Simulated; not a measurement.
# NBa, a composed functional: a self-consistent calculation at fixed positions

Program: an electronic-structure code (development build), plane waves with its own PAW datasets. The system is an isolated atom, molecule or cluster in a periodic box.

## Input

Lengths are in Å, energies in eV and positions fractional. Keys for the starting density, mixing and convergence are left out.

```yaml
crystal:
  lattice:
    - [12.755049, 0.0, 0.0]
    - [0.0, 12.755049, 0.0]
    - [0.0, 0.0, 12.755049]
  atoms:
    - { symbol: "N", position: [0.5, 0.5, 0.409500804], spin: 0.5 }
    - { symbol: Ba, position: [0.5, 0.5, 0.590499196], spin: 0.5 }
kpoints:
  mp_grid: { grid: [1, 1, 1], shift: [0.0, 0.0, 0.0] }
magnetization:
  spin_polarized: true
scf:
  occupations: { method: fermi_dirac }
hamiltonian:
  pseudopotentials: { kind: paw }
  xc: { exchange: r2scan, correlation: pbesol }
basis:
  ecutwfc: 500
```

## Result

- Free energy: -6356.1448 eV per cell, -3178.0724 eV per atom (its zero depends on the PAW datasets)
- Energy extrapolated to zero smearing: -6356.1422 eV per cell
- Valence electrons: 15
- k-points at the start of the run: 1
- Spin: collinear
- Total spin moment of the cell: about 1.0 μB

Electrons near each atom are the smooth valence density's integral over a sphere (radii in Å: N 1.02, Ba 1.40). The spheres may overlap, only waves up to 11 Å⁻¹ are summed, and the values aren't ionic charges. The spin moments are the program's own, from other spheres that don't overlap.

| Atom | Electrons | Spin moment, μB |
|---|---|---|
| N 1 | 4.42 | 0.88 |
| Ba 2 | 7.48 | 0.02 |

Long-wave Fourier components of the smooth valence density, as its integral over the cell times exp(-iG·r), in electrons:

| h k l | d, Å | Re | Im |
|---|---|---|---|
| 0 0 1 | 12.755 | -12.1 | 1.46 |
| 0 1 0 | 12.755 | -14.3 | 0.00 |
| 1 0 0 | 12.755 | -14.3 | 0.00 |
| 0 1 1 | 9.019 | 11.5 | -1.38 |
| 0 1 -1 | 9.019 | 11.5 | 1.38 |
| 1 0 1 | 9.019 | 11.5 | -1.38 |
| 1 0 -1 | 9.019 | 11.5 | 1.38 |
| 1 1 0 | 9.019 | 13.6 | 0.00 |
| 1 -1 0 | 9.019 | 13.6 | 0.00 |
| 1 1 1 | 7.364 | -11.0 | 1.29 |
| 1 1 -1 | 7.364 | -11.0 | -1.29 |
| 1 -1 1 | 7.364 | -11.0 | 1.29 |
| 1 -1 -1 | 7.364 | -11.0 | -1.29 |
| 0 0 2 | 6.378 | 5.34 | -1.67 |

This state isn't known to be the ground state.
